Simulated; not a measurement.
# O2Tb2S, PBE: a self-consistent calculation at fixed positions

Program: an electronic-structure code (development build), plane waves with its own PAW datasets. The cell is a known structure type with other elements put in, at an estimated volume. It was generated, and needn't be a real material.

## Input

Lengths are in Å, energies in eV and positions fractional. Keys for the starting density, mixing and convergence are left out.

```yaml
crystal:
  lattice:
    - [3.8372252, 0.0, 0.0]
    - [-1.9186121, 3.32313629, 0.0]
    - [0.0, 0.0, 6.82341946]
  atoms:
    - { symbol: O, position: [0.3333, 0.6667, 0.62] }
    - { symbol: O, position: [0.6667, 0.3333, 0.38] }
    - { symbol: Tb, position: [0.3333, 0.6667, 0.29] }
    - { symbol: Tb, position: [0.6667, 0.3333, 0.71] }
    - { symbol: S, position: [0.0, 0.0, 0.0] }
kpoints:
  mp_grid: { grid: [5, 5, 3], shift: [0.0, 0.0, 0.5] }
magnetization:
  spin_polarized: true
scf:
  occupations: { method: fermi_dirac }
hamiltonian:
  pseudopotentials: { kind: paw }
  xc: pbe
basis:
  ecutwfc: 420
```

## Result

- Free energy: -21934.9203 eV per cell, -4386.9841 eV per atom (its zero depends on the PAW datasets)
- Energy extrapolated to zero smearing: -21934.7632 eV per cell
- Valence electrons: 56
- k-points at the start of the run: 24
- Spin: collinear
- Total spin moment of the cell: about 12.0 μB

Electrons near each atom are the smooth valence density's integral over a sphere (radii in Å: O 0.95, Tb 1.40, S 1.32). The spheres may overlap, only waves up to 11 Å⁻¹ are summed, and the values aren't ionic charges. The spin moments are the program's own, from other spheres that don't overlap.

| Atom | Electrons | Spin moment, μB |
|---|---|---|
| O 1 | 5.72 | 0.03 |
| O 2 | 5.72 | 0.03 |
| Tb 3 | 16.81 | 5.81 |
| Tb 4 | 16.81 | 5.81 |
| S 5 | 5.37 | 0.04 |

Long-wave Fourier components of the smooth valence density, as its integral over the cell times exp(-iG·r), in electrons:

| h k l | d, Å | Re | Im |
|---|---|---|---|
| 0 0 1 | 6.823 | -11.5 | 0.00 |
| 0 0 2 | 3.412 | -18.2 | 0.00 |
| 0 1 0 | 3.323 | -14.1 | 0.00 |
| 1 0 0 | 3.323 | -14.1 | 0.00 |
| 1 -1 0 | 3.323 | -14.2 | 0.00 |
| 0 1 1 | 2.988 | 22.8 | 0.00 |
| 0 1 -1 | 2.988 | -4.99 | 0.00 |
| 1 0 1 | 2.988 | -4.99 | 0.00 |
| 1 0 -1 | 2.988 | 22.8 | 0.00 |
| 1 -1 1 | 2.988 | 22.8 | 0.00 |
| 1 -1 -1 | 2.988 | -4.98 | 0.00 |
| 0 1 2 | 2.381 | 8.18 | 0.00 |
| 0 1 -2 | 2.381 | 10.9 | 0.00 |
| 1 0 2 | 2.381 | 10.9 | 0.00 |

This state isn't known to be the ground state. An open f shell has many self-consistent states, and a run often ends in a higher one.
